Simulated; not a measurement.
# Cu2Sn2, PBE with spin-orbit coupling: a self-consistent calculation at fixed positions

Program: an electronic-structure code (development build), plane waves with its own PAW datasets. The cell is a known structure type with other elements put in, at an estimated volume. It was generated, and needn't be a real material.

## Input

Lengths are in Å, energies in eV and positions fractional. Keys for the starting density, mixing and convergence are left out.

```yaml
crystal:
  lattice:
    - [2.08775745, 3.61610182, 0.0]
    - [-2.08775745, 3.61610182, 0.0]
    - [0.0, 0.0, 5.28437882]
  atoms:
    - { symbol: Cu, position: [0.0, 0.0, 0.0], spin: 1, spin_axis: [0.0, 0.0, 1.0] }
    - { symbol: Cu, position: [0.0, 0.0, 0.5], spin: 1, spin_axis: [0.0, 0.0, 1.0] }
    - { symbol: Sn, position: [0.33333, 0.33334, 0.25] }
    - { symbol: Sn, position: [0.66666, 0.66667, 0.75] }
kpoints:
  mp_grid: { grid: [5, 5, 4], shift: [0.0, 0.0, 0.5] }
magnetization:
  noncollinear: true
  spin_orbit: true
scf:
  occupations: { method: fermi_dirac }
hamiltonian:
  pseudopotentials: { kind: paw_fr }
  xc: pbe
basis:
  ecutwfc: 420
```

## Result

- Free energy: -25303.9185 eV per cell, -6325.9796 eV per atom (its zero depends on the PAW datasets)
- Energy extrapolated to zero smearing: -25303.8950 eV per cell
- Valence electrons: 66
- k-points at the start of the run: 10
- Spin: spinor wavefunctions, with every site's spin moment under 0.01 μB

Electrons near each atom are the smooth valence density's integral over a sphere (radii in Å: Cu 1.40, Sn 1.40). The spheres may overlap, only waves up to 11 Å⁻¹ are summed, and the values aren't ionic charges.

| Atom | Electrons |
|---|---|
| Cu 1 | 18.62 |
| Cu 2 | 18.62 |
| Sn 3 | 12.22 |
| Sn 4 | 12.22 |

Long-wave Fourier components of the smooth valence density, as its integral over the cell times exp(-iG·r), in electrons:

| h k l | d, Å | Re | Im |
|---|---|---|---|
| 0 1 0 | 3.616 | 22.0 | 0.00 |
| 1 0 0 | 3.616 | 22.0 | 0.00 |
| 1 1 0 | 3.616 | 22.0 | 0.00 |
| 0 1 1 | 2.984 | -14.0 | 0.00 |
| 0 1 -1 | 2.984 | 14.0 | 0.00 |
| 1 0 1 | 2.984 | -14.0 | 0.00 |
| 1 0 -1 | 2.984 | 14.0 | 0.00 |
| 1 1 1 | 2.984 | 14.0 | 0.00 |
| 1 1 -1 | 2.984 | -14.0 | 0.00 |
| 0 0 2 | 2.642 | 12.8 | 0.00 |
| 0 1 2 | 2.133 | 29.5 | 0.00 |
| 0 1 -2 | 2.133 | 29.5 | 0.00 |
| 1 0 2 | 2.133 | 29.5 | 0.00 |
| 1 0 -2 | 2.133 | 29.5 | 0.00 |

This state isn't known to be the ground state.
